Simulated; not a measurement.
# Tl6Sn6, PBE: a self-consistent calculation at fixed positions

Program: an electronic-structure code (development build), plane waves with its own PAW datasets. The cell is a slab in vacuum. It was generated, and needn't be a real material.

## Input

Lengths are in Å, energies in eV and positions fractional. Keys for the starting density, mixing and convergence are left out.

```yaml
crystal:
  lattice:
    - [6.526387, 0.0, 0.0]
    - [2.687284, 6.034837, 0.0]
    - [0.0, 0.0, 19.005758]
  atoms:
    - { symbol: Tl, position: [0.381607, 0.361024, 0.080075] }
    - { symbol: Tl, position: [0.087223, 0.043827, 0.233892] }
    - { symbol: Tl, position: [0.716527, 0.79028, 0.361436] }
    - { symbol: Sn, position: [0.887582, 0.352168, 0.069268] }
    - { symbol: Sn, position: [0.570405, 0.040273, 0.221919] }
    - { symbol: Sn, position: [0.206562, 0.834761, 0.375514] }
    - { symbol: Sn, position: [0.358247, 0.869546, 0.066613] }
    - { symbol: Sn, position: [0.057872, 0.597609, 0.229616] }
    - { symbol: Sn, position: [0.751664, 0.28598, 0.367446] }
    - { symbol: Tl, position: [0.895885, 0.869318, 0.090397] }
    - { symbol: Tl, position: [0.547731, 0.559847, 0.204609] }
    - { symbol: Tl, position: [0.229367, 0.273299, 0.37353] }
kpoints:
  mp_grid: { grid: [3, 3, 1], shift: [0.0, 0.5, 0.0] }
magnetization:
  spin_polarized: false
scf:
  occupations: { method: fermi_dirac }
  lower_state_search: "off"
hamiltonian:
  pseudopotentials: { kind: paw }
  xc: pbe
basis:
  ecutwfc: 420
```

## Result

- Free energy: -104807.1739 eV per cell, -8733.9312 eV per atom (its zero depends on the PAW datasets)
- Energy extrapolated to zero smearing: -104807.0606 eV per cell
- Valence electrons: 162
- k-points at the start of the run: 5
- Spin: not polarised

Electrons near each atom are the smooth valence density's integral over a sphere (radii in Å: Tl 1.40, Sn 1.40). The spheres may overlap, only waves up to 11 Å⁻¹ are summed, and the values aren't ionic charges.

| Atom | Electrons |
|---|---|
| Tl 1 | 11.26 |
| Tl 2 | 11.32 |
| Tl 3 | 11.28 |
| Sn 4 | 12.06 |
| Sn 5 | 12.14 |
| Sn 6 | 12.12 |
| Sn 7 | 12.07 |
| Sn 8 | 12.15 |
| Sn 9 | 12.08 |
| Tl 10 | 11.29 |
| Tl 11 | 11.28 |
| Tl 12 | 11.27 |

Long-wave Fourier components of the smooth valence density, as its integral over the cell times exp(-iG·r), in electrons:

| h k l | d, Å | Re | Im |
|---|---|---|---|
| 0 0 1 | 19.006 | 19.9 | -115 |
| 0 0 2 | 9.503 | -21.7 | -7.59 |
| 0 0 3 | 6.335 | 19.5 | -34.7 |
| 0 1 0 | 6.035 | 8.06 | 2.14 |
| 1 0 0 | 5.962 | 3.91 | -3.50 |
| 0 1 1 | 5.752 | 0.49 | -5.30 |
| 0 1 -1 | 5.752 | -6.50 | 7.56 |
| 1 0 1 | 5.689 | -3.68 | -3.63 |
| 1 0 -1 | 5.689 | -1.63 | 2.05 |
| 1 1 0 | 5.507 | 4.26 | -4.33 |
| 1 1 1 | 5.289 | 2.11 | -1.30 |
| 1 1 -1 | 5.289 | 1.35 | 2.17 |
| 0 1 2 | 5.094 | 0.24 | -1.14 |
| 0 1 -2 | 5.094 | -5.89 | -10.3 |

This state isn't known to be the ground state.
